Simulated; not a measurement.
# C, r2SCAN: a self-consistent calculation at fixed positions

Program: an electronic-structure code (development build), plane waves with its own PAW datasets. The system is an isolated atom, molecule or cluster in a periodic box.

## Input

Lengths are in Å, energies in eV and positions fractional. Keys for the starting density, mixing and convergence are left out.

```yaml
crystal:
  lattice:
    - [9.371904, 0.0, 0.0]
    - [0.0, 10.099486, 0.0]
    - [0.0, 0.0, 11.891107]
  atoms:
    - { symbol: C, position: [0.207436, 0.992809, 0.461234] }
kpoints:
  mp_grid: { grid: [1, 1, 1], shift: [0.0, 0.0, 0.0] }
magnetization:
  spin_polarized: false
scf:
  occupations: { method: fermi_dirac }
  lower_state_search: "off"
hamiltonian:
  pseudopotentials: { kind: paw }
  xc: r2scan
basis:
  ecutwfc: 500
```

## Result

- Free energy: -242.2300 eV per cell, -242.2300 eV per atom (its zero depends on the PAW datasets)
- Energy extrapolated to zero smearing: -242.0390 eV per cell
- Valence electrons: 4
- k-points at the start of the run: 1
- Spin: not polarised

Electrons near each atom are the smooth valence density's integral over a sphere (radii in Å: C 1.06). The spheres may overlap, only waves up to 11 Å⁻¹ are summed, and the values aren't ionic charges.

| Atom | Electrons |
|---|---|
| C 1 | 2.85 |

Long-wave Fourier components of the smooth valence density, as its integral over the cell times exp(-iG·r), in electrons:

| h k l | d, Å | Re | Im |
|---|---|---|---|
| 0 0 1 | 11.891 | -3.71 | -0.92 |
| 0 1 0 | 10.100 | 3.75 | 0.17 |
| 1 0 0 | 9.372 | 0.98 | -3.58 |
| 0 1 1 | 7.698 | -3.44 | -1.02 |
| 0 1 -1 | 7.698 | -3.51 | 0.71 |
| 1 0 1 | 7.361 | -1.74 | 3.10 |
| 1 0 -1 | 7.361 | -0.08 | 3.55 |
| 1 1 0 | 6.870 | 1.07 | -3.32 |
| 1 -1 0 | 6.870 | 0.77 | -3.40 |
| 1 1 1 | 5.948 | -1.76 | 2.84 |
| 1 1 -1 | 5.948 | -0.23 | 3.33 |
| 1 -1 1 | 5.948 | -1.50 | 2.98 |
| 1 -1 -1 | 5.948 | 0.07 | 3.34 |
| 0 0 2 | 5.946 | 2.95 | 1.56 |

This state isn't known to be the ground state.
